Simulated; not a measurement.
# Cd2Eu2, a composed functional +U: a self-consistent calculation at fixed positions

Program: an electronic-structure code (development build), plane waves with its own PAW datasets. The cell is a known structure type with other elements put in, then strained and with its atoms displaced. It was generated, and needn't be a real material.

## Input

Lengths are in Å, energies in eV and positions fractional. Keys for the starting density, mixing and convergence are left out.

```yaml
crystal:
  lattice:
    - [5.01806, -0.02201, -0.020453]
    - [-0.02201, 4.985363, 0.05512]
    - [-0.017748, 0.047831, 4.320687]
  atoms:
    - { symbol: Cd, position: [0.99591, 0.996962, 0.014651] }
    - { symbol: Eu, position: [0.994031, 0.499948, 0.499974] }
    - { symbol: Eu, position: [0.508571, 0.010353, 0.501024] }
    - { symbol: Cd, position: [0.512259, 0.480808, 0.000161] }
kpoints:
  mp_grid: { grid: [4, 4, 4], shift: [0.0, 0.5, 0.5] }
magnetization:
  spin_polarized: false
scf:
  occupations: { method: fermi_dirac }
hamiltonian:
  pseudopotentials: { kind: paw }
  xc: { exchange: { b88: 0.52, rpw86: 0.48 }, correlation: lda }
  hubbard:
    projectors: all-electron-ortho-atomic
    sites: [{ species: Cd, l: d, u_eff: 6.86 }]
basis:
  ecutwfc: 420
```

## Result

- Free energy: -34439.1584 eV per cell, -8609.7896 eV per atom (its zero depends on the PAW datasets)
- Energy extrapolated to zero smearing: -34438.7773 eV per cell
- Valence electrons: 74
- k-points at the start of the run: 32
- Spin: not polarised

Electrons near each atom are the smooth valence density's integral over a sphere (radii in Å: Cd 1.40, Eu 1.40). The spheres may overlap, only waves up to 11 Å⁻¹ are summed, and the values aren't ionic charges.

| Atom | Electrons |
|---|---|
| Cd 1 | 18.90 |
| Eu 2 | 14.83 |
| Eu 3 | 14.84 |
| Cd 4 | 18.90 |

Eigenvalues of the Hubbard occupation matrices (for one spin):

- Cd 1 4d: 0.99 0.99 1.00 1.00 1.00
- Cd 4 4d: 0.99 0.99 1.00 1.00 1.00

Long-wave Fourier components of the smooth valence density, as its integral over the cell times exp(-iG·r), in electrons:

| h k l | d, Å | Re | Im |
|---|---|---|---|
| 1 0 0 | 5.018 | 0.05 | 3.00 |
| 0 1 0 | 4.984 | 0.09 | -2.62 |
| 0 0 1 | 4.320 | 7.65 | -1.45 |
| 1 -1 0 | 3.552 | 7.64 | -3.39 |
| 1 1 0 | 3.521 | 7.99 | 2.21 |
| 0 1 1 | 3.301 | 0.09 | -2.01 |
| 1 0 -1 | 3.287 | -0.06 | 1.89 |
| 1 0 1 | 3.261 | 0.00 | -0.85 |
| 0 1 -1 | 3.229 | 0.04 | 0.46 |
| 1 -1 -1 | 2.773 | 43.1 | -0.74 |
| 1 1 1 | 2.743 | 42.9 | -0.83 |
| 1 1 -1 | 2.716 | 42.5 | 1.62 |
| 1 -1 1 | 2.715 | 42.4 | -3.17 |
| 2 0 0 | 2.509 | 39.5 | -1.46 |

This state isn't known to be the ground state.
